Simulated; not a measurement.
# N2H12Ge2, a composed functional: a self-consistent calculation at fixed positions

Program: an electronic-structure code (development build), plane waves with its own PAW datasets. The cell is a known structure type with other elements put in, then strained and with its atoms displaced. It was generated, and needn't be a real material.

## Input

Lengths are in Å, energies in eV and positions fractional. Keys for the starting density, mixing and convergence are left out.

```yaml
crystal:
  lattice:
    - [5.692535, 0.198631, -0.043515]
    - [0.179928, 5.278021, -0.081995]
    - [-0.040216, -0.083656, 5.488749]
  atoms:
    - { symbol: "N", position: [0.00106, 0.232392, 0.320145] }
    - { symbol: "N", position: [0.502613, 0.761379, 0.817965] }
    - { symbol: H, position: [0.00927, 0.451814, 0.334377] }
    - { symbol: H, position: [0.499254, 0.541595, 0.849518] }
    - { symbol: H, position: [0.134292, 0.145129, 0.40529] }
    - { symbol: H, position: [0.352711, 0.854234, 0.901194] }
    - { symbol: H, position: [0.852992, 0.151653, 0.391633] }
    - { symbol: H, position: [0.645143, 0.855842, 0.894903] }
    - { symbol: Ge, position: [0.995811, 0.192242, 0.999557] }
    - { symbol: Ge, position: [0.498477, 0.811356, 0.503664] }
    - { symbol: H, position: [0.001002, 0.961765, 0.940508] }
    - { symbol: H, position: [0.491324, 0.039363, 0.434218] }
    - { symbol: H, position: [0.18154, 0.274732, 0.89954] }
    - { symbol: H, position: [0.317019, 0.735954, 0.402818] }
    - { symbol: H, position: [0.816283, 0.257866, 0.903071] }
    - { symbol: H, position: [0.688054, 0.736637, 0.390636] }
kpoints:
  mp_grid: { grid: [3, 4, 4], shift: [0.5, 0.5, 0.5] }
magnetization:
  spin_polarized: false
scf:
  occupations: { method: fermi_dirac }
  lower_state_search: "off"
hamiltonian:
  pseudopotentials: { kind: paw }
  xc:
    exchange: { pbe: { weight: 1.0, kappa: 0.723, mu: 0.1061 } }
    correlation: pbe
basis:
  ecutwfc: 420
```

## Result

- Free energy: -9403.3286 eV per cell, -587.7080 eV per atom (its zero depends on the PAW datasets)
- Energy extrapolated to zero smearing: -9403.2632 eV per cell
- Valence electrons: 50
- k-points at the start of the run: 24
- Spin: not polarised

Electrons near each atom are the smooth valence density's integral over a sphere (radii in Å: N 1.02, H 0.66, Ge 1.40). The spheres may overlap, only waves up to 11 Å⁻¹ are summed, and the values aren't ionic charges.

| Atom | Electrons |
|---|---|
| N 1 | 5.53 |
| N 2 | 5.45 |
| H 3 | 0.71 |
| H 4 | 0.69 |
| H 5 | 1.01 |
| H 6 | 0.87 |
| H 7 | 0.87 |
| H 8 | 0.87 |
| Ge 9 | 14.90 |
| Ge 10 | 14.85 |
| H 11 | 0.92 |
| H 12 | 0.89 |
| H 13 | 0.85 |
| H 14 | 0.91 |
| H 15 | 1.00 |
| H 16 | 0.87 |

Long-wave Fourier components of the smooth valence density, as its integral over the cell times exp(-iG·r), in electrons:

| h k l | d, Å | Re | Im |
|---|---|---|---|
| 1 0 0 | 5.682 | 0.06 | 0.19 |
| 0 0 1 | 5.486 | 0.07 | 0.22 |
| 0 1 0 | 5.267 | 11.4 | -0.13 |
| 1 1 0 | 4.002 | 0.24 | -31.0 |
| 1 0 -1 | 3.974 | 19.2 | 8.65 |
| 1 0 1 | 3.921 | 19.0 | -7.56 |
| 0 1 -1 | 3.858 | 6.64 | -17.4 |
| 0 1 1 | 3.744 | -7.24 | -17.2 |
| 1 -1 0 | 3.737 | -0.37 | 30.4 |
| 1 1 -1 | 3.284 | 8.31 | -0.04 |
| 1 1 1 | 3.185 | 8.57 | 0.38 |
| 1 -1 1 | 3.107 | 7.71 | 0.45 |
| 1 -1 -1 | 3.071 | 8.14 | 0.03 |
| 2 0 0 | 2.841 | 25.5 | 0.54 |

This state isn't known to be the ground state.
